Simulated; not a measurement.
# Cs2Pr2Zn2F6, a composed functional: a self-consistent calculation at fixed positions

Program: an electronic-structure code (development build), plane waves with its own PAW datasets. The cell is a slab in vacuum. It was generated, and needn't be a real material.

## Input

Lengths are in Å, energies in eV and positions fractional. Keys for the starting density, mixing and convergence are left out.

```yaml
crystal:
  lattice:
    - [3.865466, 0.0, 0.0]
    - [1.710694, 7.421022, 0.0]
    - [0.0, 0.0, 25.57427411]
  atoms:
    - { symbol: Cs, position: [0.730819, 0.502327, 0.54158891] }
    - { symbol: Cs, position: [0.256997, 0.479042, 0.33348694] }
    - { symbol: Pr, position: [0.987669, 0.977512, 0.64636277] }
    - { symbol: Pr, position: [0.970187, 0.995903, 0.43753918] }
    - { symbol: Zn, position: [0.449819, 0.072789, 0.54035781] }
    - { symbol: Zn, position: [0.537949, 0.912723, 0.33236525] }
    - { symbol: F, position: [0.356424, 0.23244, 0.62150105] }
    - { symbol: F, position: [0.62001, 0.744546, 0.41373567] }
    - { symbol: F, position: [0.607593, 0.728941, 0.66763475] }
    - { symbol: F, position: [0.367009, 0.238893, 0.46289618] }
    - { symbol: F, position: [0.055247, 0.867139, 0.54101345] }
    - { symbol: F, position: [0.951684, 0.122311, 0.33326227] }
kpoints:
  mp_grid: { grid: [5, 3, 1], shift: [0.0, 0.5, 0.0] }
magnetization:
  spin_polarized: false
scf:
  occupations: { method: fermi_dirac, width: 0.017 }
  lower_state_search: "off"
hamiltonian:
  pseudopotentials: { kind: paw }
  xc: { exchange: b88, correlation: lda }
efield:
  axis: 3
  dipole_correction: true
  amplitude: 0.075
basis:
  ecutwfc: 420
```

## Result

- Free energy: -37216.5816 eV per cell, -3101.3818 eV per atom (its zero depends on the PAW datasets)
- Energy extrapolated to zero smearing: -37216.5442 eV per cell
- Valence electrons: 110
- k-points at the start of the run: 8
- Spin: not polarised

Electrons near each atom are the smooth valence density's integral over a sphere (radii in Å: Cs 1.40, Pr 1.40, Zn 1.40, F 0.96). The spheres may overlap, only waves up to 11 Å⁻¹ are summed, and the values aren't ionic charges.

| Atom | Electrons |
|---|---|
| Cs 1 | 6.70 |
| Cs 2 | 6.70 |
| Pr 3 | 10.33 |
| Pr 4 | 10.35 |
| Zn 5 | 11.09 |
| Zn 6 | 10.98 |
| F 7 | 6.66 |
| F 8 | 6.67 |
| F 9 | 6.64 |
| F 10 | 6.68 |
| F 11 | 6.67 |
| F 12 | 6.65 |

Long-wave Fourier components of the smooth valence density, as its integral over the cell times exp(-iG·r), in electrons:

| h k l | d, Å | Re | Im |
|---|---|---|---|
| 0 0 1 | 25.574 | -81.5 | -6.05 |
| 0 0 2 | 12.787 | 21.5 | 3.26 |
| 0 0 3 | 8.525 | 20.1 | 5.78 |
| 0 1 0 | 7.421 | 36.6 | 2.29 |
| 0 1 1 | 7.127 | -27.9 | 0.07 |
| 0 1 -1 | 7.127 | -27.4 | 1.68 |
| 0 1 2 | 6.418 | 5.67 | -6.42 |
| 0 1 -2 | 6.418 | 10.9 | -7.17 |
| 0 0 4 | 6.394 | -18.0 | -10.4 |
| 0 1 3 | 5.597 | 13.1 | 9.73 |
| 0 1 -3 | 5.597 | -0.56 | 7.97 |
| 0 0 5 | 5.115 | -8.71 | 5.37 |
| 0 1 4 | 4.844 | -13.7 | -6.03 |
| 0 1 -4 | 4.844 | -0.07 | -3.96 |

This state isn't known to be the ground state.
